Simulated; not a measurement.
# YbNi2As2, PBE: a self-consistent calculation at fixed positions

Program: an electronic-structure code (development build), plane waves with its own PAW datasets. The cell is a known structure type with other elements put in, then strained and with its atoms displaced. It was generated, and needn't be a real material.

## Input

Lengths are in Å, energies in eV and positions fractional. Keys for the starting density, mixing and convergence are left out.

```yaml
crystal:
  lattice:
    - [0.087852, 4.109178, -0.039845]
    - [4.139451, 0.087852, 0.066445]
    - [2.032833, 2.146979, -4.90096]
  atoms:
    - { symbol: Yb, position: [0.9946, 0.993658, 0.000463] }
    - { symbol: Ni, position: [0.741214, 0.244789, 0.505447] }
    - { symbol: Ni, position: [0.253912, 0.757268, 0.501918] }
    - { symbol: As, position: [0.359023, 0.37649, 0.264758] }
    - { symbol: As, position: [0.601551, 0.606907, 0.783336] }
kpoints:
  mp_grid: { grid: [5, 5, 4], shift: [0.0, 0.5, 0.5] }
magnetization:
  spin_polarized: false
scf:
  occupations: { method: fermi_dirac }
  lower_state_search: "off"
hamiltonian:
  pseudopotentials: { kind: paw }
  xc: pbe
basis:
  ecutwfc: 420
```

## Result

- Free energy: -35189.9653 eV per cell, -7037.9931 eV per atom (its zero depends on the PAW datasets)
- Energy extrapolated to zero smearing: -35189.8846 eV per cell
- Valence electrons: 90
- k-points at the start of the run: 50
- Spin: not polarised

Electrons near each atom are the smooth valence density's integral over a sphere (radii in Å: Yb 1.40, Ni 1.38, As 1.40). The spheres may overlap, only waves up to 11 Å⁻¹ are summed, and the values aren't ionic charges.

| Atom | Electrons |
|---|---|
| Yb 1 | 22.07 |
| Ni 2 | 17.76 |
| Ni 3 | 17.76 |
| As 4 | 14.45 |
| As 5 | 14.36 |

Long-wave Fourier components of the smooth valence density, as its integral over the cell times exp(-iG·r), in electrons:

| h k l | d, Å | Re | Im |
|---|---|---|---|
| 0 0 1 | 4.912 | -10.4 | 0.47 |
| 0 1 0 | 3.857 | 2.54 | -0.15 |
| 1 0 1 | 3.816 | 2.62 | 1.02 |
| 0 1 1 | 3.767 | 1.58 | 2.30 |
| 1 0 0 | 3.761 | 0.85 | -1.43 |
| 1 1 1 | 2.978 | 9.15 | 2.05 |
| 1 -1 0 | 2.853 | 8.61 | 0.72 |
| 0 1 -1 | 2.609 | 24.7 | 2.89 |
| 1 0 2 | 2.586 | 25.8 | -1.61 |
| 1 1 0 | 2.557 | 41.2 | 1.56 |
| 1 1 2 | 2.537 | 40.1 | 0.00 |
| 1 0 -1 | 2.535 | 27.0 | 3.71 |
| 0 1 2 | 2.527 | 26.5 | -2.45 |
| 1 -1 1 | 2.508 | 41.0 | -0.30 |

This state isn't known to be the ground state.
